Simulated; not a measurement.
# Mn4Sm4Sb2, r2SCAN: a self-consistent calculation at fixed positions

Program: an electronic-structure code (development build), plane waves with its own PAW datasets. The cell is a known structure type with other elements put in, at an estimated volume. It was generated, and needn't be a real material.

## Input

Lengths are in Å, energies in eV and positions fractional. Keys for the starting density, mixing and convergence are left out.

```yaml
crystal:
  lattice:
    - [7.664467, 0.0, 0.0]
    - [0.0, 7.664467, 0.0]
    - [0.0, 0.0, 3.688925]
  atoms:
    - { symbol: Mn, position: [0.3745, 0.8745, 0.0] }
    - { symbol: Mn, position: [0.1255, 0.3745, 0.0] }
    - { symbol: Mn, position: [0.6255, 0.1255, 0.0] }
    - { symbol: Mn, position: [0.8745, 0.6255, 0.0] }
    - { symbol: Sm, position: [0.176, 0.676, 0.5] }
    - { symbol: Sm, position: [0.324, 0.176, 0.5] }
    - { symbol: Sm, position: [0.824, 0.324, 0.5] }
    - { symbol: Sm, position: [0.676, 0.824, 0.5] }
    - { symbol: Sb, position: [0.0, 0.0, 0.0] }
    - { symbol: Sb, position: [0.5, 0.5, 0.0] }
kpoints:
  mp_grid: { grid: [3, 3, 5], shift: [0.5, 0.5, 0.5] }
magnetization:
  spin_polarized: false
scf:
  occupations: { method: cold, width: 0.2693 }
hamiltonian:
  pseudopotentials: { kind: paw }
  xc: r2scan
basis:
  ecutwfc: 500
```

## Result

- Free energy: -61621.9464 eV per cell, -6162.1946 eV per atom (its zero depends on the PAW datasets)
- Energy extrapolated to zero smearing: -61622.0911 eV per cell
- Valence electrons: 154
- k-points at the start of the run: 23 (the crystal's symmetry wasn't imposed)
- Spin: not polarised

Electrons near each atom are the smooth valence density's integral over a sphere (radii in Å: Mn 1.40, Sm 1.40, Sb 1.40). The spheres may overlap, only waves up to 11 Å⁻¹ are summed, and the values aren't ionic charges.

| Atom | Electrons |
|---|---|
| Mn 1 | 14.40 |
| Mn 2 | 14.40 |
| Mn 3 | 14.40 |
| Mn 4 | 14.40 |
| Sm 5 | 13.82 |
| Sm 6 | 13.82 |
| Sm 7 | 13.82 |
| Sm 8 | 13.82 |
| Sb 9 | 13.12 |
| Sb 10 | 13.12 |

Long-wave Fourier components of the smooth valence density, as its integral over the cell times exp(-iG·r), in electrons:

| h k l | d, Å | Re | Im |
|---|---|---|---|
| 1 1 0 | 5.420 | -11.9 | 0.00 |
| 1 -1 0 | 5.420 | -11.9 | 0.00 |
| 0 2 0 | 3.832 | -4.47 | 0.00 |
| 2 0 0 | 3.832 | -4.47 | 0.00 |
| 0 0 1 | 3.689 | 25.9 | 0.00 |
| 1 2 0 | 3.428 | 4.00 | 0.00 |
| 1 -2 0 | 3.428 | -4.01 | 0.00 |
| 2 1 0 | 3.428 | -4.01 | 0.00 |
| 2 -1 0 | 3.428 | 4.00 | 0.00 |
| 1 1 1 | 3.050 | 4.16 | 0.00 |
| 1 1 -1 | 3.050 | 4.16 | 0.00 |
| 1 -1 1 | 3.050 | 4.16 | 0.00 |
| 1 -1 -1 | 3.050 | 4.16 | 0.00 |
| 2 2 0 | 2.710 | 27.5 | 0.00 |

This state isn't known to be the ground state.
